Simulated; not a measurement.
# Sr2SbMnO6, PBE +U: a self-consistent calculation at fixed positions

Program: an electronic-structure code (development build), plane waves with its own PAW datasets. The cell is strained, with displaced atoms. It was generated, and needn't be a real material.

## Input

Lengths are in Å, energies in eV and positions fractional. Keys for the starting density, mixing and convergence are left out.

```yaml
crystal:
  lattice:
    - [0.026742, 5.372372, -0.038504]
    - [5.426073, 0.026742, -0.084494]
    - [2.787867, 2.727563, -3.965593]
  atoms:
    - { symbol: Sr, position: [0.273963, 0.804174, 0.454409] }
    - { symbol: Sr, position: [0.767963, 0.27907, 0.475139] }
    - { symbol: Sb, position: [0.009701, 0.992786, 0.994174] }
    - { symbol: Mn, position: [0.414365, 0.445769, 0.067602] }
    - { symbol: O, position: [0.77446, 0.765487, 0.438574] }
    - { symbol: O, position: [0.226549, 0.187241, 0.559514] }
    - { symbol: O, position: [0.24603, 0.294832, 0.943264] }
    - { symbol: O, position: [0.218568, 0.783777, 0.99335] }
    - { symbol: O, position: [0.749542, 0.751186, 0.957738] }
    - { symbol: O, position: [0.764766, 0.225466, 0.966581] }
kpoints:
  mp_grid: { grid: [4, 4, 5], shift: [0.0, 0.0, 0.5] }
magnetization:
  spin_polarized: true
scf:
  occupations: { method: fermi_dirac }
hamiltonian:
  pseudopotentials: { kind: paw }
  xc: pbe
  hubbard:
    projectors: all-electron-ortho-atomic
    sites: [{ species: Mn, l: d, u_eff: 1.37 }]
basis:
  ecutwfc: 420
```

## Result

- Free energy: -20874.1771 eV per cell, -2087.4177 eV per atom (its zero depends on the PAW datasets)
- Energy extrapolated to zero smearing: -20874.1651 eV per cell
- Valence electrons: 86
- k-points at the start of the run: 42
- Spin: collinear
- Total spin moment of the cell: about 4.0 μB

Electrons near each atom are the smooth valence density's integral over a sphere (radii in Å: Sr 1.40, Sb 1.40, Mn 1.40, O 0.95). The spheres may overlap, only waves up to 11 Å⁻¹ are summed, and the values aren't ionic charges. The spin moments are the program's own, from other spheres that don't overlap.

| Atom | Electrons | Spin moment, μB |
|---|---|---|
| Sr 1 | 8.17 | 0.00 |
| Sr 2 | 8.14 | 0.01 |
| Sb 3 | 16.71 | 0.00 |
| Mn 4 | 15.00 | 3.08 |
| O 5 | 5.92 | 0.01 |
| O 6 | 6.02 | 0.05 |
| O 7 | 5.89 | 0.05 |
| O 8 | 6.14 | 0.03 |
| O 9 | 5.71 | -0.03 |
| O 10 | 5.85 | 0.01 |

Eigenvalues of the Hubbard occupation matrices (spin up; spin down):

- Mn 4 3d: 0.53 0.96 0.99 0.99 1.00; 0.08 0.12 0.13 0.16 0.25

Long-wave Fourier components of the smooth valence density, as the integral over the cell of the density times exp(-iG·r), in electrons:

| h k l | d, Å | Re | Im |
|---|---|---|---|
| 0 1 1 | 4.521 | 2.07 | 2.25 |
| 1 0 1 | 4.454 | 2.04 | -1.33 |
| 1 0 0 | 4.396 | 3.66 | -6.62 |
| 0 1 0 | 4.390 | 3.71 | -3.18 |
| 0 0 1 | 3.902 | 19.7 | -2.71 |
| 1 1 1 | 3.835 | 19.2 | 8.60 |
| 1 -1 0 | 3.799 | 20.1 | -1.11 |
| 1 1 2 | 2.780 | 19.0 | -1.91 |
| 1 -1 -1 | 2.738 | 16.5 | 4.14 |
| 0 2 1 | 2.712 | 17.3 | 2.91 |
| 1 -1 1 | 2.706 | 16.8 | 3.17 |
| 1 1 0 | 2.692 | 13.9 | 4.36 |
| 2 0 1 | 2.686 | 16.1 | 0.08 |
| 0 1 2 | 2.375 | -2.31 | 4.86 |

This state isn't known to be the ground state.
